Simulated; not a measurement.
# Lu2KS4, a composed functional: a self-consistent calculation at fixed positions

Program: an electronic-structure code (development build), plane waves with its own PAW datasets. The cell is a crystal's, with a point defect. It was generated, and needn't be a real material.

## Input

Lengths are in Å, energies in eV and positions fractional. Keys for the starting density, mixing and convergence are left out.

```yaml
crystal:
  lattice:
    - [5.608389, 3.385888, 0.214013]
    - [-1.827778, 3.313687, 0.002326]
    - [-1.653221, 1.210302, 7.267479]
  atoms:
    - { symbol: Lu, position: [0.223291, 0.277725, 0.511201] }
    - { symbol: Lu, position: [0.743563, 0.75287, 0.5097] }
    - { symbol: K, position: [0.963449, 0.990529, 0.016762] }
    - { symbol: S, position: [0.108836, 0.673062, 0.701755] }
    - { symbol: S, position: [0.58963, 0.128339, 0.701379] }
    - { symbol: S, position: [0.418615, 0.824722, 0.314312] }
    - { symbol: S, position: [0.895207, 0.353587, 0.298023] }
kpoints:
  mp_grid: { grid: [3, 5, 3], shift: [0.5, 0.0, 0.5] }
magnetization:
  spin_polarized: false
scf:
  occupations: { method: cold, width: 0.2231 }
  lower_state_search: "off"
hamiltonian:
  pseudopotentials: { kind: paw }
  xc: { exchange: { rpbe: 0.45, pbe: 0.55 }, correlation: pbe }
basis:
  ecutwfc: 420
```

## Result

- Free energy: -34640.8351 eV per cell, -4948.6907 eV per atom (its zero depends on the PAW datasets)
- Energy extrapolated to zero smearing: -34640.8353 eV per cell
- Valence electrons: 83
- k-points at the start of the run: 23
- Spin: not polarised

Electrons near each atom are the smooth valence density's integral over a sphere (radii in Å: Lu 1.40, K 1.40, S 1.32). The spheres may overlap, only waves up to 11 Å⁻¹ are summed, and the values aren't ionic charges.

| Atom | Electrons |
|---|---|
| Lu 1 | 23.06 |
| Lu 2 | 23.05 |
| K 3 | 7.89 |
| S 4 | 5.50 |
| S 5 | 5.38 |
| S 6 | 5.34 |
| S 7 | 5.46 |

Long-wave Fourier components of the smooth valence density, as its integral over the cell times exp(-iG·r), in electrons:

| h k l | d, Å | Re | Im |
|---|---|---|---|
| 0 0 1 | 7.291 | -44.9 | 2.36 |
| 1 0 0 | 6.526 | 9.48 | 2.17 |
| 1 0 -1 | 5.083 | 3.22 | 2.09 |
| 1 0 1 | 4.668 | 5.79 | 0.79 |
| 0 1 0 | 3.661 | 3.16 | 1.55 |
| 0 1 1 | 3.660 | 8.37 | 0.01 |
| 0 0 2 | 3.645 | 32.3 | -5.70 |
| 1 0 -2 | 3.305 | 7.60 | 3.10 |
| 1 1 0 | 3.276 | -30.6 | 1.19 |
| 2 0 0 | 3.263 | -25.6 | -5.17 |
| 1 1 1 | 3.214 | 29.6 | -0.90 |
| 1 -1 -1 | 3.170 | -29.1 | -7.75 |
| 1 -1 0 | 3.115 | 28.7 | 8.36 |
| 2 0 -1 | 3.078 | 26.6 | 12.4 |

This state isn't known to be the ground state.
